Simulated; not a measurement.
# Ta2O6Ag2, PBE: a self-consistent calculation at fixed positions

Program: an electronic-structure code (development build), plane waves with its own PAW datasets. The cell matches entry 8103400 of the Crystallography Open Database, at 0.974 times its volume per atom.

## Input

Lengths are in Å, energies in eV and positions fractional. Keys for the starting density, mixing and convergence are left out.

```yaml
crystal:
  lattice:
    - [5.480104, 0.0, 0.0]
    - [-2.740052, 4.745914, 0.0]
    - [0.0, -3.16394, 4.532275]
  atoms:
    - { symbol: Ta, position: [0.0, 0.0, 0.0] }
    - { symbol: Ta, position: [0.5, 0.0, 0.5] }
    - { symbol: O, position: [0.8108, 0.5117, 0.753] }
    - { symbol: O, position: [0.2413, 0.0521, 0.753] }
    - { symbol: O, position: [0.7009, 0.9422, 0.753] }
    - { symbol: O, position: [0.7413, 0.9422, 0.253] }
    - { symbol: O, position: [0.2009, 0.5117, 0.253] }
    - { symbol: O, position: [0.3108, 0.0521, 0.253] }
    - { symbol: Ag, position: [0.2492, 0.4984, 0.7476] }
    - { symbol: Ag, position: [0.7492, 0.4984, 0.2476] }
kpoints:
  mp_grid: { grid: [4, 5, 4], shift: [0.0, 0.0, 0.5] }
magnetization:
  spin_polarized: false
scf:
  occupations: { method: fermi_dirac }
  lower_state_search: "off"
hamiltonian:
  pseudopotentials: { kind: paw }
  xc: pbe
basis:
  ecutwfc: 420
```

## Result

- Free energy: -38454.8190 eV per cell, -3845.4819 eV per atom (its zero depends on the PAW datasets)
- Energy extrapolated to zero smearing: -38454.8190 eV per cell
- Valence electrons: 100
- k-points at the start of the run: 40
- Spin: not polarised

Electrons near each atom are the smooth valence density's integral over a sphere (radii in Å: Ta 1.40, O 0.95, Ag 1.40). The spheres may overlap, only waves up to 11 Å⁻¹ are summed, and the values aren't ionic charges.

| Atom | Electrons |
|---|---|
| Ta 1 | 12.03 |
| Ta 2 | 12.03 |
| O 3 | 5.80 |
| O 4 | 5.80 |
| O 5 | 5.80 |
| O 6 | 5.80 |
| O 7 | 5.80 |
| O 8 | 5.80 |
| Ag 9 | 17.88 |
| Ag 10 | 17.88 |

Long-wave Fourier components of the smooth valence density, as its integral over the cell times exp(-iG·r), in electrons:

| h k l | d, Å | Re | Im |
|---|---|---|---|
| 0 1 0 | 3.892 | -4.10 | 0.82 |
| 1 0 -1 | 3.892 | -4.10 | -0.82 |
| 1 -1 1 | 3.892 | -4.10 | 0.82 |
| 0 1 -2 | 2.764 | 28.0 | -1.73 |
| 1 0 1 | 2.764 | 28.0 | 1.73 |
| 1 -1 -1 | 2.764 | 28.0 | -1.73 |
| 1 1 -1 | 2.740 | 25.9 | 0.00 |
| 1 -2 1 | 2.740 | 25.9 | 0.00 |
| 2 -1 0 | 2.740 | 25.9 | 0.00 |
| 1 1 0 | 2.345 | -9.62 | 0.19 |
| 1 1 -2 | 2.345 | 9.62 | 0.19 |
| 1 -2 0 | 2.345 | 9.62 | 0.19 |
| 1 -2 2 | 2.345 | -9.62 | 0.19 |
| 2 -1 1 | 2.345 | 9.62 | -0.19 |

This state isn't known to be the ground state.
